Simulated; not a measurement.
# Ni3B6Yb2, PBE: a self-consistent calculation at fixed positions

Program: an electronic-structure code (development build), plane waves with its own PAW datasets. The cell matches entry 1511634 of the Crystallography Open Database, at 1.018 times its volume per atom.

## Input

Lengths are in Å, energies in eV and positions fractional. Keys for the starting density, mixing and convergence are left out.

```yaml
crystal:
  lattice:
    - [3.835566, 4.326893, 0.0]
    - [3.835566, -4.326893, 0.0]
    - [0.0, 0.0, -3.462922]
  atoms:
    - { symbol: Ni, position: [0.236, 0.236, 0.0] }
    - { symbol: Ni, position: [0.764, 0.764, 0.0] }
    - { symbol: B, position: [0.391, 0.077, 0.5] }
    - { symbol: B, position: [0.609, 0.923, 0.5] }
    - { symbol: B, position: [0.077, 0.391, 0.5] }
    - { symbol: B, position: [0.923, 0.609, 0.5] }
    - { symbol: B, position: [0.376, 0.376, 0.5] }
    - { symbol: B, position: [0.624, 0.624, 0.5] }
    - { symbol: Yb, position: [0.274, 0.726, 0.0] }
    - { symbol: Yb, position: [0.726, 0.274, 0.0] }
    - { symbol: Ni, position: [0.0, 0.0, 0.5] }
kpoints:
  mp_grid: { grid: [3, 3, 5], shift: [0.0, 0.0, 0.5] }
magnetization:
  spin_polarized: false
scf:
  occupations: { method: fermi_dirac }
  lower_state_search: "off"
hamiltonian:
  pseudopotentials: { kind: paw }
  xc: pbe
basis:
  ecutwfc: 420
```

## Result

- Free energy: -46049.4738 eV per cell, -4186.3158 eV per atom (its zero depends on the PAW datasets)
- Energy extrapolated to zero smearing: -46049.2927 eV per cell
- Valence electrons: 120
- k-points at the start of the run: 12
- Spin: not polarised

Electrons near each atom are the smooth valence density's integral over a sphere (radii in Å: Ni 1.38, B 1.15, Yb 1.40). The spheres may overlap, only waves up to 11 Å⁻¹ are summed, and the values aren't ionic charges.

| Atom | Electrons |
|---|---|
| Ni 1 | 18.32 |
| Ni 2 | 18.32 |
| B 3 | 3.24 |
| B 4 | 3.24 |
| B 5 | 3.24 |
| B 6 | 3.24 |
| B 7 | 3.31 |
| B 8 | 3.31 |
| Yb 9 | 22.16 |
| Yb 10 | 22.16 |
| Ni 11 | 17.96 |

Long-wave Fourier components of the smooth valence density, as its integral over the cell times exp(-iG·r), in electrons:

| h k l | d, Å | Re | Im |
|---|---|---|---|
| 0 1 0 | 5.740 | 10.1 | 0.00 |
| 1 0 0 | 5.740 | 10.1 | 0.00 |
| 1 -1 0 | 4.327 | 10.3 | 0.00 |
| 1 1 0 | 3.836 | 15.3 | 0.00 |
| 0 0 1 | 3.463 | 39.8 | 0.00 |
| 0 1 1 | 2.965 | -14.4 | 0.00 |
| 0 1 -1 | 2.965 | -14.4 | 0.00 |
| 1 0 1 | 2.965 | -14.4 | 0.00 |
| 1 0 -1 | 2.965 | -14.4 | 0.00 |
| 0 2 0 | 2.870 | -41.2 | 0.00 |
| 2 0 0 | 2.870 | -41.2 | 0.00 |
| 1 -1 1 | 2.704 | -16.8 | 0.00 |
| 1 -1 -1 | 2.704 | -16.8 | 0.00 |
| 1 -2 0 | 2.700 | 26.3 | 0.00 |

This state isn't known to be the ground state.
